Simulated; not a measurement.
# GeNbRh, r2SCAN: a self-consistent calculation at fixed positions

Program: an electronic-structure code (development build), plane waves with its own PAW datasets. The cell is a known structure type with other elements put in, then strained and with its atoms displaced. It was generated, and needn't be a real material.

## Input

Lengths are in Å, energies in eV and positions fractional. Keys for the starting density, mixing and convergence are left out.

```yaml
crystal:
  lattice:
    - [-0.001534, 2.940088, 2.949778]
    - [2.948393, -0.000184, 2.948428]
    - [2.942803, 2.933148, 0.005406]
  atoms:
    - { symbol: Ge, position: [0.281323, 0.293845, 0.226984] }
    - { symbol: Nb, position: [0.972483, 0.974782, 0.9984] }
    - { symbol: Rh, position: [0.444753, 0.557101, 0.462491] }
kpoints:
  mp_grid: { grid: [5, 5, 5], shift: [0.5, 0.0, 0.0] }
magnetization:
  spin_polarized: false
scf:
  occupations: { method: fermi_dirac, width: 0.0232 }
  lower_state_search: "off"
hamiltonian:
  pseudopotentials: { kind: paw }
  xc: r2scan
basis:
  ecutwfc: 500
```

## Result

- Free energy: -15281.1895 eV per cell, -5093.7298 eV per atom (its zero depends on the PAW datasets)
- Energy extrapolated to zero smearing: -15281.1882 eV per cell
- Valence electrons: 44
- k-points at the start of the run: 63
- Spin: not polarised

Electrons near each atom are the smooth valence density's integral over a sphere (radii in Å: Ge 1.40, Nb 1.40, Rh 1.40). The spheres may overlap, only waves up to 11 Å⁻¹ are summed, and the values aren't ionic charges.

| Atom | Electrons |
|---|---|
| Ge 1 | 13.89 |
| Nb 2 | 11.43 |
| Rh 3 | 16.52 |

Long-wave Fourier components of the smooth valence density, as the integral over the cell of the density times exp(-iG·r), in electrons:

| h k l | d, Å | Re | Im |
|---|---|---|---|
| 1 0 0 | 3.402 | -5.62 | -12.9 |
| 0 1 0 | 3.400 | -6.37 | -4.54 |
| 1 1 1 | 3.400 | -0.93 | 9.78 |
| 0 0 1 | 3.392 | -2.31 | -13.0 |
| 1 1 0 | 2.946 | 8.23 | 6.49 |
| 0 1 1 | 2.946 | 7.42 | 1.09 |
| 1 0 1 | 2.937 | 5.64 | 7.53 |
| 1 2 1 | 2.085 | 16.8 | -3.33 |
| 1 -1 0 | 2.083 | 16.7 | 5.20 |
| 2 1 1 | 2.082 | 15.9 | 2.03 |
| 1 0 -1 | 2.082 | 18.0 | -1.09 |
| 0 1 -1 | 2.078 | 16.6 | -6.44 |
| 1 1 2 | 2.077 | 17.6 | 3.18 |
| 0 2 1 | 1.778 | 0.53 | 9.40 |

This state isn't known to be the ground state.
